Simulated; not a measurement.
# Sc4Sn2Ni4, PBE: a self-consistent calculation at fixed positions

Program: an electronic-structure code (development build), plane waves with its own PAW datasets. The cell matches entry 1539766 of the Crystallography Open Database, at 1.044 times its volume per atom.

## Input

Lengths are in Å, energies in eV and positions fractional. Keys for the starting density, mixing and convergence are left out.

```yaml
crystal:
  lattice:
    - [7.195367, 0.0, 0.0]
    - [0.0, 7.195367, 0.0]
    - [0.0, 0.0, 3.428877]
  atoms:
    - { symbol: Sc, position: [0.1651, 0.6651, 0.5] }
    - { symbol: Sc, position: [0.3349, 0.1651, 0.5] }
    - { symbol: Sc, position: [0.8349, 0.3349, 0.5] }
    - { symbol: Sc, position: [0.6651, 0.8349, 0.5] }
    - { symbol: Sn, position: [0.0, 0.0, 0.0] }
    - { symbol: Sn, position: [0.5, 0.5, 0.0] }
    - { symbol: Ni, position: [0.3766, 0.8766, 0.0] }
    - { symbol: Ni, position: [0.1234, 0.3766, 0.0] }
    - { symbol: Ni, position: [0.6234, 0.1234, 0.0] }
    - { symbol: Ni, position: [0.8766, 0.6234, 0.0] }
kpoints:
  mp_grid: { grid: [3, 3, 5], shift: [0.0, 0.0, 0.0] }
magnetization:
  spin_polarized: false
scf:
  occupations: { method: fermi_dirac }
  lower_state_search: "off"
hamiltonian:
  pseudopotentials: { kind: paw }
  xc: pbe
basis:
  ecutwfc: 420
```

## Result

- Free energy: -43956.4867 eV per cell, -4395.6487 eV per atom (its zero depends on the PAW datasets)
- Energy extrapolated to zero smearing: -43956.3248 eV per cell
- Valence electrons: 144
- k-points at the start of the run: 9
- Spin: not polarised

Electrons near each atom are the smooth valence density's integral over a sphere (radii in Å: Sc 1.40, Sn 1.40, Ni 1.38). The spheres may overlap, only waves up to 11 Å⁻¹ are summed, and the values aren't ionic charges.

| Atom | Electrons |
|---|---|
| Sc 1 | 9.63 |
| Sc 2 | 9.63 |
| Sc 3 | 9.63 |
| Sc 4 | 9.63 |
| Sn 5 | 12.27 |
| Sn 6 | 12.27 |
| Ni 7 | 17.65 |
| Ni 8 | 17.65 |
| Ni 9 | 17.65 |
| Ni 10 | 17.65 |

Long-wave Fourier components of the smooth valence density, as its integral over the cell times exp(-iG·r), in electrons:

| h k l | d, Å | Re | Im |
|---|---|---|---|
| 1 1 0 | 5.088 | -19.7 | 0.00 |
| 1 -1 0 | 5.088 | -19.7 | 0.00 |
| 0 2 0 | 3.598 | 6.00 | 0.00 |
| 2 0 0 | 3.598 | 6.00 | 0.00 |
| 0 0 1 | 3.429 | 48.1 | 0.00 |
| 1 2 0 | 3.218 | 19.2 | 0.00 |
| 1 -2 0 | 3.218 | -19.2 | 0.00 |
| 2 1 0 | 3.218 | -19.2 | 0.00 |
| 2 -1 0 | 3.218 | 19.2 | 0.00 |
| 1 1 1 | 2.843 | -5.27 | 0.00 |
| 1 1 -1 | 2.843 | -5.27 | 0.00 |
| 1 -1 1 | 2.843 | -5.27 | 0.00 |
| 1 -1 -1 | 2.843 | -5.27 | 0.00 |
| 2 2 0 | 2.544 | 19.0 | 0.00 |

This state isn't known to be the ground state.
